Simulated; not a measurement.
# La6Ga2, PBEsol: a self-consistent calculation at fixed positions

Program: an electronic-structure code (development build), plane waves with its own PAW datasets. The cell is strained, with displaced atoms. It was generated, and needn't be a real material.

## Input

Lengths are in Å, energies in eV and positions fractional. Keys for the starting density, mixing and convergence are left out.

```yaml
crystal:
  lattice:
    - [11.73512, -0.19218, 0.072348]
    - [-0.09609, 5.722832, -0.04312]
    - [0.036174, -0.04312, 5.693166]
  atoms:
    - { symbol: La, position: [0.974668, 0.391892, 0.475428] }
    - { symbol: La, position: [0.479893, 0.472369, 0.348967] }
    - { symbol: La, position: [0.247071, 0.052191, 0.544292] }
    - { symbol: La, position: [0.751358, 0.095601, 0.603585] }
    - { symbol: La, position: [0.208953, 0.580633, 0.04527] }
    - { symbol: La, position: [0.745022, 0.479498, 0.006676] }
    - { symbol: Ga, position: [0.968102, 0.972492, 0.010304] }
    - { symbol: Ga, position: [0.473191, 0.005442, 0.050413] }
kpoints:
  mp_grid: { grid: [2, 3, 3], shift: [0.5, 0.5, 0.0] }
magnetization:
  spin_polarized: false
scf:
  occupations: { method: fermi_dirac }
  lower_state_search: "off"
hamiltonian:
  pseudopotentials: { kind: paw }
  xc: pbesol
basis:
  ecutwfc: 420
```

## Result

- Free energy: -44449.5723 eV per cell, -5556.1965 eV per atom (its zero depends on the PAW datasets)
- Energy extrapolated to zero smearing: -44449.3212 eV per cell
- Valence electrons: 92
- k-points at the start of the run: 9
- Spin: not polarised

Electrons near each atom are the smooth valence density's integral over a sphere (radii in Å: La 1.40, Ga 1.40). The spheres may overlap, only waves up to 11 Å⁻¹ are summed, and the values aren't ionic charges.

| Atom | Electrons |
|---|---|
| La 1 | 8.18 |
| La 2 | 8.14 |
| La 3 | 8.10 |
| La 4 | 8.24 |
| La 5 | 8.11 |
| La 6 | 8.18 |
| Ga 7 | 11.59 |
| Ga 8 | 11.63 |

Long-wave Fourier components of the smooth valence density, as its integral over the cell times exp(-iG·r), in electrons:

| h k l | d, Å | Re | Im |
|---|---|---|---|
| 1 0 0 | 11.730 | 2.44 | 1.09 |
| 2 0 0 | 5.865 | 6.03 | 8.42 |
| 0 1 0 | 5.720 | 8.19 | -9.17 |
| 0 0 1 | 5.692 | 11.7 | -7.63 |
| 1 -1 0 | 5.210 | -6.45 | -1.44 |
| 1 0 1 | 5.146 | -6.42 | 8.74 |
| 1 0 -1 | 5.097 | 4.09 | -5.59 |
| 1 1 0 | 5.076 | 6.47 | -1.81 |
| 2 -1 0 | 4.164 | 6.90 | 7.01 |
| 2 0 1 | 4.110 | 11.7 | -11.3 |
| 0 1 -1 | 4.065 | 6.19 | 4.56 |
| 2 0 -1 | 4.060 | 7.88 | 14.3 |
| 2 1 0 | 4.029 | 11.6 | 7.79 |
| 0 1 1 | 4.005 | 10.2 | 19.6 |

This state isn't known to be the ground state.
